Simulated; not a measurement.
# S2NaCr, RPBE +U: a self-consistent calculation at fixed positions

Program: an electronic-structure code (development build), plane waves with its own PAW datasets. The cell is a crystal's, with a point defect. It was generated, and needn't be a real material.

## Input

Lengths are in Å, energies in eV and positions fractional. Keys for the starting density, mixing and convergence are left out.

```yaml
crystal:
  lattice:
    - [3.58592, 0.001165, 0.015405]
    - [-1.791951, 3.07552, 0.01816]
    - [-1.764305, 1.079684, 6.531332]
  atoms:
    - { symbol: S, position: [0.52258, 0.553826, 0.486231] }
    - { symbol: S, position: [0.304092, 0.784566, 0.803856] }
    - { symbol: Na, position: [0.763568, 0.267395, 0.226823] }
    - { symbol: Cr, position: [0.968402, 0.998823, 0.016502] }
kpoints:
  mp_grid: { grid: [6, 6, 3], shift: [0.0, 0.5, 0.0] }
magnetization:
  spin_polarized: false
scf:
  occupations: { method: gaussian, width: 0.0192 }
  lower_state_search: "off"
hamiltonian:
  pseudopotentials: { kind: paw }
  xc: rpbe
  hubbard:
    projectors: all-electron-ortho-atomic
    sites: [{ species: Cr, l: d, u_eff: 6.88 }]
basis:
  ecutwfc: 420
```

## Result

- Free energy: -6673.6066 eV per cell, -1668.4016 eV per atom (its zero depends on the PAW datasets)
- Energy extrapolated to zero smearing: -6673.6059 eV per cell
- Valence electrons: 35
- k-points at the start of the run: 54
- Spin: not polarised

Electrons near each atom are the smooth valence density's integral over a sphere (radii in Å: S 1.32, Na 1.40, Cr 1.40). The spheres may overlap, only waves up to 11 Å⁻¹ are summed, and the values aren't ionic charges.

| Atom | Electrons |
|---|---|
| S 1 | 5.05 |
| S 2 | 5.29 |
| Na 3 | 8.68 |
| Cr 4 | 13.08 |

Eigenvalues of the Hubbard occupation matrices (for one spin):

- Cr 4 3d: 0.04 0.12 0.26 0.98 0.99

Long-wave Fourier components of the smooth valence density, as the integral over the cell of the density times exp(-iG·r), in electrons:

| h k l | d, Å | Re | Im |
|---|---|---|---|
| 0 0 1 | 6.529 | 10.3 | -5.06 |
| 0 0 2 | 3.265 | 3.73 | -1.30 |
| 1 0 0 | 3.068 | 6.25 | 6.29 |
| 1 -1 -1 | 3.060 | 4.87 | -1.50 |
| 0 1 0 | 3.031 | 6.69 | -3.00 |
| 1 -1 0 | 2.952 | 2.40 | 2.56 |
| 0 1 1 | 2.949 | 2.90 | -0.27 |
| 1 0 -1 | 2.941 | 2.33 | 3.59 |
| 1 0 1 | 2.638 | 18.1 | -0.22 |
| 1 -1 -2 | 2.619 | 17.4 | 2.71 |
| 0 1 -1 | 2.585 | 18.0 | -1.17 |
| 0 1 2 | 2.439 | 3.99 | 3.66 |
| 1 -1 1 | 2.429 | 4.78 | 4.79 |
| 1 0 -2 | 2.412 | 3.20 | -0.39 |

A later search on this cell and these settings reached a lower state, so the state above isn't the ground state. Spin polarisation was switched off, and a magnetic state may lie much lower.
